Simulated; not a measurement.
# Hg2W2O8, PBE: a self-consistent calculation at fixed positions

Program: an electronic-structure code (development build), plane waves with its own PAW datasets. The cell is strained, with displaced atoms. It was generated, and needn't be a real material.

## Input

Lengths are in Å, energies in eV and positions fractional. Keys for the starting density, mixing and convergence are left out.

```yaml
crystal:
  lattice:
    - [-0.025075, 5.951146, 0.0313]
    - [5.692842, -2.999262, -0.051189]
    - [2.054326, -0.033085, -4.726852]
  atoms:
    - { symbol: Hg, position: [0.508073, 0.501654, 0.999236] }
    - { symbol: Hg, position: [0.995624, 0.495129, 0.497975] }
    - { symbol: W, position: [0.194341, 0.001264, 0.750256] }
    - { symbol: W, position: [0.823074, 0.00071, 0.244943] }
    - { symbol: O, position: [0.182088, 0.189943, 0.973566] }
    - { symbol: O, position: [0.99478, 0.803804, 0.529466] }
    - { symbol: O, position: [0.811658, 0.811517, 0.029541] }
    - { symbol: O, position: [0.007846, 0.20173, 0.467392] }
    - { symbol: O, position: [0.487885, 0.239775, 0.52606] }
    - { symbol: O, position: [0.248739, 0.766993, 0.979005] }
    - { symbol: O, position: [0.520202, 0.77497, 0.463083] }
    - { symbol: O, position: [0.749804, 0.233579, 0.01579] }
kpoints:
  mp_grid: { grid: [4, 4, 4], shift: [0.0, 0.0, 0.5] }
magnetization:
  spin_polarized: false
scf:
  occupations: { method: fermi_dirac }
  lower_state_search: "off"
hamiltonian:
  pseudopotentials: { kind: paw }
  xc: pbe
basis:
  ecutwfc: 420
```

## Result

- Free energy: -52934.4109 eV per cell, -4411.2009 eV per atom (its zero depends on the PAW datasets)
- Energy extrapolated to zero smearing: -52934.4109 eV per cell
- Valence electrons: 116
- k-points at the start of the run: 32
- Spin: not polarised

Electrons near each atom are the smooth valence density's integral over a sphere (radii in Å: Hg 1.40, W 1.40, O 0.95). The spheres may overlap, only waves up to 11 Å⁻¹ are summed, and the values aren't ionic charges.

| Atom | Electrons |
|---|---|
| Hg 1 | 18.58 |
| Hg 2 | 18.65 |
| W 3 | 13.81 |
| W 4 | 13.79 |
| O 5 | 5.78 |
| O 6 | 5.77 |
| O 7 | 5.81 |
| O 8 | 5.78 |
| O 9 | 5.77 |
| O 10 | 5.79 |
| O 11 | 5.75 |
| O 12 | 5.72 |

Long-wave Fourier components of the smooth valence density, as its integral over the cell times exp(-iG·r), in electrons:

| h k l | d, Å | Re | Im |
|---|---|---|---|
| 0 1 0 | 5.195 | -2.07 | -0.63 |
| 1 -1 0 | 5.172 | 12.1 | -0.75 |
| 1 0 0 | 5.156 | 12.7 | 1.15 |
| 0 0 1 | 4.714 | 0.51 | -0.53 |
| 0 1 1 | 4.516 | 1.56 | 0.69 |
| 1 -1 -1 | 3.918 | 5.72 | 0.59 |
| 1 0 1 | 3.868 | -5.98 | -0.39 |
| 1 0 -1 | 3.188 | -38.9 | 1.22 |
| 1 -1 1 | 3.168 | 40.2 | -0.81 |
| 1 -2 -1 | 3.071 | -38.3 | 1.77 |
| 1 1 1 | 3.041 | 38.5 | -0.22 |
| 1 -2 0 | 2.998 | 8.75 | 0.19 |
| 1 1 0 | 2.989 | 8.70 | -1.82 |
| 2 -1 0 | 2.975 | -29.1 | 1.95 |

This state isn't known to be the ground state.
